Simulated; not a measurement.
# U2Au4Si4, r2SCAN: a self-consistent calculation at fixed positions

Program: an electronic-structure code (development build), plane waves with its own PAW datasets. The cell matches entry 1510463 of the Crystallography Open Database, at 1.017 times its volume per atom.

## Input

Lengths are in Å, energies in eV and positions fractional. Keys for the starting density, mixing and convergence are left out.

```yaml
crystal:
  lattice:
    - [0.0, 4.25240988, 0.0]
    - [2.12620494, -2.12620494, 5.15336974]
    - [-4.25240988, 0.0, 10.30673949]
  atoms:
    - { symbol: U, position: [0.0, 0.0, 0.0] }
    - { symbol: U, position: [0.5, 0.0, 0.5] }
    - { symbol: Au, position: [0.125, 0.25, 0.625] }
    - { symbol: Au, position: [0.625, 0.25, 0.125] }
    - { symbol: Au, position: [0.375, 0.75, 0.875] }
    - { symbol: Au, position: [0.875, 0.75, 0.375] }
    - { symbol: Si, position: [0.1875, 0.375, 0.1875] }
    - { symbol: Si, position: [0.6875, 0.375, 0.6875] }
    - { symbol: Si, position: [0.3125, 0.625, 0.3125] }
    - { symbol: Si, position: [0.8125, 0.625, 0.8125] }
kpoints:
  mp_grid: { grid: [5, 5, 3], shift: [0.0, 0.5, 0.5] }
magnetization:
  spin_polarized: true
scf:
  occupations: { method: fermi_dirac }
hamiltonian:
  pseudopotentials: { kind: paw }
  xc: r2scan
basis:
  ecutwfc: 500
```

## Result

- Free energy: -83411.8702 eV per cell, -8341.1870 eV per atom (its zero depends on the PAW datasets)
- Energy extrapolated to zero smearing: -83411.8037 eV per cell
- Valence electrons: 120
- k-points at the start of the run: 38 (the crystal's symmetry wasn't imposed)
- Spin: collinear
- Total spin moment of the cell: about 5.7 μB

Electrons near each atom are the smooth valence density's integral over a sphere (radii in Å: U 1.40, Au 1.40, Si 1.40). The spheres may overlap, only waves up to 11 Å⁻¹ are summed, and the values aren't ionic charges. The spin moments are the program's own, from other spheres that don't overlap.

| Atom | Electrons | Spin moment, μB |
|---|---|---|
| U 1 | 10.84 | 2.63 |
| U 2 | 10.84 | 2.63 |
| Au 3 | 18.19 | 0.00 |
| Au 4 | 18.19 | 0.00 |
| Au 5 | 18.19 | 0.00 |
| Au 6 | 18.19 | 0.00 |
| Si 7 | 3.64 | -0.02 |
| Si 8 | 3.64 | -0.02 |
| Si 9 | 3.64 | -0.02 |
| Si 10 | 3.64 | -0.02 |

Long-wave Fourier components of the smooth valence density, as the integral over the cell of the density times exp(-iG·r), in electrons:

| h k l | d, Å | Re | Im |
|---|---|---|---|
| 0 1 2 | 5.153 | -43.9 | 0.00 |
| 0 0 2 | 3.931 | 10.3 | 0.00 |
| 1 0 1 | 3.931 | 10.3 | 0.00 |
| 1 -1 -1 | 3.931 | 10.3 | 0.00 |
| 0 1 0 | 3.931 | 10.3 | 0.00 |
| 1 0 -1 | 3.007 | -31.9 | 0.00 |
| 1 -1 1 | 3.007 | -31.8 | 0.00 |
| 0 1 4 | 2.672 | 10.9 | 0.00 |
| 1 1 3 | 2.672 | 10.9 | 0.00 |
| 1 -2 -3 | 2.672 | 11.0 | 0.00 |
| 0 2 2 | 2.672 | 10.9 | 0.00 |
| 1 0 3 | 2.597 | 49.1 | 0.00 |
| 1 -1 -3 | 2.597 | 49.0 | 0.00 |
| 1 1 1 | 2.597 | 49.0 | 0.00 |

This state isn't known to be the ground state. An open f shell has many self-consistent states, and a run often ends in a higher one.
